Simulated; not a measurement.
# Cu2S2Fe2O2, PBE +U: a self-consistent calculation at fixed positions

Program: an electronic-structure code (development build), plane waves with its own PAW datasets. The cell is strained, with displaced atoms. It was generated, and needn't be a real material.

## Input

Lengths are in Å, energies in eV and positions fractional. Keys for the starting density, mixing and convergence are left out.

```yaml
crystal:
  lattice:
    - [3.877994, 0.001789, 0.000942]
    - [0.001789, 3.882923, -0.004855]
    - [0.00213, -0.010982, 8.777297]
  atoms:
    - { symbol: Cu, position: [0.755928, 0.252271, 0.495627] }
    - { symbol: Cu, position: [0.259394, 0.732329, 0.503534] }
    - { symbol: S, position: [0.257725, 0.250439, 0.342683] }
    - { symbol: S, position: [0.749056, 0.750527, 0.652821] }
    - { symbol: Fe, position: [0.260734, 0.744267, 0.001692] }
    - { symbol: Fe, position: [0.741978, 0.236432, 0.996811] }
    - { symbol: O, position: [0.255883, 0.241658, 0.923929] }
    - { symbol: O, position: [0.749424, 0.743659, 0.077726] }
kpoints:
  mp_grid: { grid: [5, 5, 2], shift: [0.5, 0.5, 0.0] }
magnetization:
  spin_polarized: true
scf:
  occupations: { method: fermi_dirac }
hamiltonian:
  pseudopotentials: { kind: paw }
  xc: pbe
  hubbard:
    projectors: atomic
    sites:
      - { species: Cu, l: d, u: 4.77, j: 0.51 }
      - { species: Fe, l: d, u: 7.19, j: 0.81 }
basis:
  ecutwfc: 420
```

## Result

- Free energy: -25143.4021 eV per cell, -3142.9253 eV per atom (its zero depends on the PAW datasets)
- Energy extrapolated to zero smearing: -25143.3237 eV per cell
- Valence electrons: 94
- k-points at the start of the run: 26
- Spin: collinear
- Total spin moment of the cell: about 0.0 μB

Electrons near each atom are the smooth valence density's integral over a sphere (radii in Å: Cu 1.40, S 1.32, Fe 1.40, O 0.95). The spheres may overlap, only waves up to 11 Å⁻¹ are summed, and the values aren't ionic charges. The spin moments are the program's own, from other spheres that don't overlap.

| Atom | Electrons | Spin moment, μB |
|---|---|---|
| Cu 1 | 18.66 | 0.00 |
| Cu 2 | 18.67 | 0.00 |
| S 3 | 5.23 | 0.00 |
| S 4 | 5.25 | 0.00 |
| Fe 5 | 15.46 | -3.33 |
| Fe 6 | 15.46 | 3.31 |
| O 7 | 5.69 | 0.00 |
| O 8 | 5.68 | 0.00 |

Long-wave Fourier components of the smooth valence density, as its integral over the cell times exp(-iG·r), in electrons:

| h k l | d, Å | Re | Im |
|---|---|---|---|
| 0 0 1 | 8.777 | -2.05 | -0.10 |
| 0 0 2 | 4.389 | 62.4 | 0.27 |
| 0 1 0 | 3.883 | -1.31 | -0.05 |
| 1 0 0 | 3.878 | -2.27 | 0.04 |
| 0 1 -1 | 3.554 | 3.79 | -0.19 |
| 1 0 1 | 3.548 | -1.55 | -0.10 |
| 0 1 1 | 3.548 | 1.45 | 0.26 |
| 1 0 -1 | 3.547 | -0.83 | -0.10 |
| 0 0 3 | 2.926 | -0.74 | 0.27 |
| 0 1 -2 | 2.912 | -15.1 | -0.42 |
| 1 0 2 | 2.907 | 8.00 | -0.09 |
| 1 0 -2 | 2.905 | -11.4 | 0.22 |
| 0 1 2 | 2.905 | 12.7 | 0.44 |
| 1 1 0 | 2.745 | 36.4 | 0.98 |

This state isn't known to be the ground state.
